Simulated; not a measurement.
# Ta4C4, a composed functional: a self-consistent calculation at fixed positions

Program: an electronic-structure code (development build), plane waves with its own PAW datasets. The cell is strained, with displaced atoms. It was generated, and needn't be a real material.

## Input

Lengths are in Å, energies in eV and positions fractional. Keys for the starting density, mixing and convergence are left out.

```yaml
crystal:
  lattice:
    - [-4.451112, 0.004571, 0.017251]
    - [-0.017251, 0.007458, 4.474903]
    - [-2.238752, 4.482853, 2.253535]
  atoms:
    - { symbol: Ta, position: [0.977569, 0.984387, 0.99181] }
    - { symbol: Ta, position: [0.454196, 0.569382, 0.978509] }
    - { symbol: Ta, position: [0.233061, 0.76963, 0.500272] }
    - { symbol: Ta, position: [0.751485, 0.264956, 0.539326] }
    - { symbol: C, position: [0.236463, 0.295132, 0.450007] }
    - { symbol: C, position: [0.778226, 0.779193, 0.444833] }
    - { symbol: C, position: [0.009991, 0.458804, 0.98116] }
    - { symbol: C, position: [0.513579, 0.02348, 0.979888] }
kpoints:
  mp_grid: { grid: [5, 5, 4], shift: [0.5, 0.0, 0.5] }
magnetization:
  spin_polarized: false
scf:
  occupations: { method: fermi_dirac, width: 0.0728 }
  lower_state_search: "off"
hamiltonian:
  pseudopotentials: { kind: paw }
  xc:
    exchange: { pbe: { weight: 1.0, kappa: 0.701, mu: 0.2295 } }
    correlation: pbesol
basis:
  ecutwfc: 420
```

## Result

- Free energy: -40836.0775 eV per cell, -5104.5097 eV per atom (its zero depends on the PAW datasets)
- Energy extrapolated to zero smearing: -40836.0518 eV per cell
- Valence electrons: 68
- k-points at the start of the run: 50
- Spin: not polarised

Electrons near each atom are the smooth valence density's integral over a sphere (radii in Å: Ta 1.40, C 1.06). The spheres may overlap, only waves up to 11 Å⁻¹ are summed, and the values aren't ionic charges.

| Atom | Electrons |
|---|---|
| Ta 1 | 11.80 |
| Ta 2 | 11.79 |
| Ta 3 | 11.58 |
| Ta 4 | 11.86 |
| C 5 | 4.12 |
| C 6 | 4.12 |
| C 7 | 4.07 |
| C 8 | 4.26 |

Long-wave Fourier components of the smooth valence density, as its integral over the cell times exp(-iG·r), in electrons:

| h k l | d, Å | Re | Im |
|---|---|---|---|
| 0 0 1 | 4.477 | 0.55 | 2.76 |
| 0 1 1 | 4.008 | 2.75 | 2.31 |
| 0 1 0 | 3.997 | 0.79 | 3.31 |
| 1 0 1 | 3.989 | -3.19 | -1.84 |
| 1 0 0 | 3.982 | 2.10 | -1.15 |
| 1 1 1 | 3.168 | 0.30 | 4.26 |
| 1 -1 0 | 3.144 | -1.63 | 4.41 |
| 1 1 2 | 2.591 | 12.7 | -3.21 |
| 1 1 0 | 2.581 | 13.5 | 1.09 |
| 1 -1 -1 | 2.574 | 12.4 | 7.66 |
| 1 -1 1 | 2.572 | 11.9 | 2.96 |
| 0 1 2 | 2.487 | -2.35 | 1.86 |
| 1 0 2 | 2.481 | 4.00 | -1.89 |
| 0 1 -1 | 2.479 | -0.51 | 2.14 |

This state isn't known to be the ground state.
